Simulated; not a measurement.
# YSbPd, HSE06: a self-consistent calculation at fixed positions

Program: an electronic-structure code (development build), plane waves with its own PAW datasets. The cell is a known structure type with other elements put in, then strained and with its atoms displaced. It was generated, and needn't be a real material.

## Input

Lengths are in Å, energies in eV and positions fractional. Keys for the starting density, mixing and convergence are left out.

```yaml
crystal:
  lattice:
    - [0.032805, 3.311138, 3.343013]
    - [3.319271, 0.032521, 3.343297]
    - [3.322826, 3.314977, 0.028966]
  atoms:
    - { symbol: "Y", position: [0.498967, 0.507185, 0.500361] }
    - { symbol: Sb, position: [0.040984, 0.956958, 0.013078] }
    - { symbol: Pd, position: [0.221054, 0.247986, 0.254525] }
kpoints:
  mp_grid: { grid: [3, 3, 3], shift: [0, 0, 0] }
magnetization:
  spin_polarized: false
scf:
  occupations: { method: fermi_dirac }
hamiltonian:
  pseudopotentials: { kind: paw }
  xc: hse06
basis:
  ecutwfc: 420
```

## Result

The hybrid ran on the mesh above. Its free energy and density were then corrected to a 5×5×5 mesh, by adding the change that a PBE run showed between the two meshes.

- Free energy: -17318.9137 eV per cell, -5772.9712 eV per atom (its zero depends on the PAW datasets)
- Valence electrons: 44
- k-points at the start of the run: 14
- Spin: not polarised

Electrons near each atom are the smooth valence density's integral over a sphere (radii in Å: Y 1.40, Sb 1.40, Pd 1.40). The spheres may overlap, only waves up to 11 Å⁻¹ are summed, and the values aren't ionic charges.

| Atom | Electrons |
|---|---|
| Y 1 | 8.84 |
| Sb 2 | 13.21 |
| Pd 3 | 17.50 |

Long-wave Fourier components of the smooth valence density, as the integral over the cell of the density times exp(-iG·r), in electrons:

| h k l | d, Å | Re | Im |
|---|---|---|---|
| 1 1 1 | 3.858 | 1.69 | 13.2 |
| 0 0 1 | 3.814 | 3.58 | -14.6 |
| 0 1 0 | 3.808 | 3.80 | -10.6 |
| 1 0 0 | 3.808 | 6.14 | -16.2 |
| 1 1 0 | 3.329 | 3.07 | -2.55 |
| 0 1 1 | 3.304 | 2.62 | 1.72 |
| 1 0 1 | 3.297 | 2.39 | -5.09 |
| 1 2 1 | 2.355 | 19.7 | 2.72 |
| 2 1 1 | 2.352 | 19.0 | 0.79 |
| 1 1 2 | 2.347 | 19.7 | 0.06 |
| 1 0 -1 | 2.335 | 19.4 | 0.73 |
| 0 1 -1 | 2.332 | 19.3 | 2.60 |
| 1 -1 0 | 2.321 | 18.5 | -1.73 |
| 2 2 1 | 2.016 | 5.62 | -7.02 |

This state isn't known to be the ground state.
